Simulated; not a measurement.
# ZrLiP2S6, a composed functional: a self-consistent calculation at fixed positions

Program: an electronic-structure code (development build), plane waves with its own PAW datasets. The cell is a crystal's, with a point defect. It was generated, and needn't be a real material.

## Input

Lengths are in Å, energies in eV and positions fractional. Keys for the starting density, mixing and convergence are left out.

```yaml
crystal:
  lattice:
    - [5.426025, 3.682344, -0.178616]
    - [5.305871, -3.491738, 0.030969]
    - [3.735259, 0.223839, -5.546499]
  atoms:
    - { symbol: Zr, position: [0.204027, 0.722346, 0.989793] }
    - { symbol: Li, position: [0.770632, 0.228947, 0.99452] }
    - { symbol: P, position: [0.108874, 0.196653, 0.418986] }
    - { symbol: P, position: [0.854405, 0.83228, 0.564942] }
    - { symbol: S, position: [0.789968, 0.190286, 0.515241] }
    - { symbol: S, position: [0.21464, 0.754928, 0.545859] }
    - { symbol: S, position: [0.214138, 0.202258, 0.678611] }
    - { symbol: S, position: [0.804057, 0.849645, 0.327483] }
    - { symbol: S, position: [0.356415, 0.312595, 0.05037] }
    - { symbol: S, position: [0.626645, 0.698477, 0.971316] }
kpoints:
  mp_grid: { grid: [3, 3, 4], shift: [0.5, 0.0, 0.5] }
magnetization:
  spin_polarized: false
scf:
  occupations: { method: gaussian, width: 0.199 }
  lower_state_search: "off"
hamiltonian:
  pseudopotentials: { kind: paw }
  xc: { exchange: { slater: 0.87, pbe: 0.13 }, correlation: pbe }
total_charge: 1
basis:
  ecutwfc: 420
```

## Result

- Free energy: -10848.4653 eV per cell, -1084.8465 eV per atom (its zero depends on the PAW datasets)
- Energy extrapolated to zero smearing: -10848.4089 eV per cell
- Valence electrons: 60
- k-points at the start of the run: 18
- Spin: not polarised

Electrons near each atom are the smooth valence density's integral over a sphere (radii in Å: Zr 1.40, Li 1.40, P 1.39, S 1.32). The spheres may overlap, only waves up to 11 Å⁻¹ are summed, and the values aren't ionic charges.

| Atom | Electrons |
|---|---|
| Zr 1 | 9.92 |
| Li 2 | 2.64 |
| P 3 | 5.29 |
| P 4 | 5.81 |
| S 5 | 5.76 |
| S 6 | 5.21 |
| S 7 | 5.16 |
| S 8 | 5.82 |
| S 9 | 5.41 |
| S 10 | 5.13 |

Long-wave Fourier components of the smooth valence density, as its integral over the cell times exp(-iG·r), in electrons:

| h k l | d, Å | Re | Im |
|---|---|---|---|
| 0 1 0 | 5.571 | 4.29 | 6.18 |
| 1 0 0 | 5.549 | 6.47 | -6.53 |
| 0 0 1 | 5.488 | 1.05 | 1.63 |
| 1 1 1 | 5.159 | 6.60 | 2.90 |
| 1 0 1 | 5.048 | -5.03 | -7.08 |
| 0 1 1 | 4.724 | -8.91 | 5.94 |
| 1 1 0 | 4.410 | 5.68 | 6.01 |
| 1 -1 0 | 3.581 | 2.20 | 3.04 |
| 0 1 -1 | 3.409 | -7.94 | 5.19 |
| 1 1 2 | 3.331 | 14.6 | 2.90 |
| 1 0 -1 | 3.295 | -10.1 | -5.02 |
| 2 1 1 | 3.240 | 11.1 | -1.79 |
| 1 2 1 | 3.157 | 4.11 | 1.96 |
| 1 -1 1 | 3.081 | -2.68 | -3.13 |

This state isn't known to be the ground state.
